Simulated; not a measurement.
# PdBa2Br6, r2SCAN: a self-consistent calculation at fixed positions

Program: an electronic-structure code (development build), plane waves with its own PAW datasets. The cell is a known structure type with other elements put in, at an estimated volume. It was generated, and needn't be a real material.

## Input

Lengths are in Å, energies in eV and positions fractional. Keys for the starting density, mixing and convergence are left out.

```yaml
crystal:
  lattice:
    - [0.0, 4.953405, 4.953405]
    - [4.953405, 0.0, 4.953405]
    - [4.953405, 4.953405, 0.0]
  atoms:
    - { symbol: Pd, position: [0.0, 0.0, 0.0] }
    - { symbol: Ba, position: [0.25, 0.25, 0.25] }
    - { symbol: Ba, position: [0.75, 0.75, 0.75] }
    - { symbol: Br, position: [0.75, 0.25, 0.25] }
    - { symbol: Br, position: [0.25, 0.75, 0.25] }
    - { symbol: Br, position: [0.25, 0.75, 0.75] }
    - { symbol: Br, position: [0.75, 0.25, 0.75] }
    - { symbol: Br, position: [0.25, 0.25, 0.75] }
    - { symbol: Br, position: [0.75, 0.75, 0.25] }
kpoints:
  mp_grid: { grid: [3, 3, 3], shift: [0.0, 0.0, 0.0] }
magnetization:
  spin_polarized: false
scf:
  occupations: { method: fermi_dirac }
  lower_state_search: "off"
hamiltonian:
  pseudopotentials: { kind: paw }
  xc: r2scan
basis:
  ecutwfc: 500
```

## Result

- Free energy: -35686.6239 eV per cell, -3965.1804 eV per atom (its zero depends on the PAW datasets)
- Energy extrapolated to zero smearing: -35686.5535 eV per cell
- Valence electrons: 80
- k-points at the start of the run: 4
- Spin: not polarised

Electrons near each atom are the smooth valence density's integral over a sphere (radii in Å: Pd 1.40, Ba 1.40, Br 1.40). The spheres may overlap, only waves up to 11 Å⁻¹ are summed, and the values aren't ionic charges.

| Atom | Electrons |
|---|---|
| Pd 1 | 17.55 |
| Ba 2 | 7.27 |
| Ba 3 | 7.27 |
| Br 4 | 6.20 |
| Br 5 | 6.20 |
| Br 6 | 6.20 |
| Br 7 | 6.20 |
| Br 8 | 6.20 |
| Br 9 | 6.20 |

Long-wave Fourier components of the smooth valence density, as its integral over the cell times exp(-iG·r), in electrons:

| h k l | d, Å | Re | Im |
|---|---|---|---|
| 0 0 1 | 5.720 | 15.7 | 0.00 |
| 0 1 0 | 5.720 | 15.7 | 0.00 |
| 1 0 0 | 5.720 | 15.7 | 0.00 |
| 1 1 1 | 5.720 | 15.7 | 0.00 |
| 0 1 1 | 4.953 | 12.9 | 0.00 |
| 1 0 1 | 4.953 | 12.9 | 0.00 |
| 1 1 0 | 4.953 | 12.9 | 0.00 |
| 0 1 -1 | 3.503 | 14.1 | 0.00 |
| 1 0 -1 | 3.503 | 14.1 | 0.00 |
| 1 1 2 | 3.503 | 14.1 | 0.00 |
| 1 -1 0 | 3.503 | 14.1 | 0.00 |
| 1 2 1 | 3.503 | 14.1 | 0.00 |
| 2 1 1 | 3.503 | 14.1 | 0.00 |
| 0 1 2 | 2.987 | 11.6 | 0.00 |

This state isn't known to be the ground state.
